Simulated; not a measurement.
# I4Ga6K4, PBE: a self-consistent calculation at fixed positions

Program: an electronic-structure code (development build), plane waves with its own PAW datasets. The cell is a known structure type with other elements put in, at an estimated volume. It was generated, and needn't be a real material.

## Input

Lengths are in Å, energies in eV and positions fractional. Keys for the starting density, mixing and convergence are left out.

```yaml
crystal:
  lattice:
    - [7.377332, 0.0, 0.0]
    - [0.0, 7.729126, 0.0]
    - [-3.319178, 0.0, 6.805333]
  atoms:
    - { symbol: I, position: [0.33, 0.1243, 0.0676] }
    - { symbol: I, position: [0.67, 0.6243, 0.4324] }
    - { symbol: I, position: [0.67, 0.8757, 0.9324] }
    - { symbol: I, position: [0.33, 0.3757, 0.5676] }
    - { symbol: Ga, position: [0.3984, 0.3856, 0.2673] }
    - { symbol: Ga, position: [0.6016, 0.8856, 0.2327] }
    - { symbol: Ga, position: [0.6016, 0.6144, 0.7327] }
    - { symbol: Ga, position: [0.3984, 0.1144, 0.7673] }
    - { symbol: K, position: [0.1809, 0.8502, 0.4224] }
    - { symbol: K, position: [0.8191, 0.3502, 0.0776] }
    - { symbol: K, position: [0.8191, 0.1498, 0.5776] }
    - { symbol: K, position: [0.1809, 0.6498, 0.9224] }
    - { symbol: Ga, position: [0.0, 0.0, 0.0] }
    - { symbol: Ga, position: [0.0, 0.5, 0.5] }
kpoints:
  mp_grid: { grid: [3, 3, 3], shift: [0.0, 0.5, 0.0] }
magnetization:
  spin_polarized: false
scf:
  occupations: { method: fermi_dirac }
  lower_state_search: "off"
hamiltonian:
  pseudopotentials: { kind: paw }
  xc: pbe
basis:
  ecutwfc: 420
```

## Result

- Free energy: -58888.6522 eV per cell, -4206.3323 eV per atom (its zero depends on the PAW datasets)
- Energy extrapolated to zero smearing: -58888.5200 eV per cell
- Valence electrons: 182
- k-points at the start of the run: 10
- Spin: not polarised

Electrons near each atom are the smooth valence density's integral over a sphere (radii in Å: I 1.40, Ga 1.40, K 1.40). The spheres may overlap, only waves up to 11 Å⁻¹ are summed, and the values aren't ionic charges.

| Atom | Electrons |
|---|---|
| I 1 | 15.37 |
| I 2 | 15.37 |
| I 3 | 15.37 |
| I 4 | 15.37 |
| Ga 5 | 12.28 |
| Ga 6 | 12.28 |
| Ga 7 | 12.28 |
| Ga 8 | 12.28 |
| K 9 | 7.90 |
| K 10 | 7.90 |
| K 11 | 7.90 |
| K 12 | 7.90 |
| Ga 13 | 12.27 |
| Ga 14 | 12.27 |

Long-wave Fourier components of the smooth valence density, as its integral over the cell times exp(-iG·r), in electrons:

| h k l | d, Å | Re | Im |
|---|---|---|---|
| 1 0 0 | 6.631 | -30.1 | 0.00 |
| 0 1 1 | 5.108 | 47.3 | 0.00 |
| 0 1 -1 | 5.108 | 47.3 | 0.00 |
| 1 1 0 | 5.033 | -30.9 | 0.00 |
| 1 -1 0 | 5.033 | 30.9 | 0.00 |
| 1 1 -1 | 4.900 | -2.71 | 0.00 |
| 1 -1 -1 | 4.900 | -2.71 | 0.00 |
| 0 2 0 | 3.865 | 19.2 | 0.00 |
| 1 0 -2 | 3.773 | 51.0 | 0.00 |
| 1 1 1 | 3.524 | -1.60 | 0.00 |
| 1 -1 1 | 3.524 | -1.60 | 0.00 |
| 0 0 2 | 3.403 | 23.3 | 0.00 |
| 1 1 -2 | 3.390 | 5.33 | 0.00 |
| 1 -1 -2 | 3.390 | -5.33 | 0.00 |

This state isn't known to be the ground state.
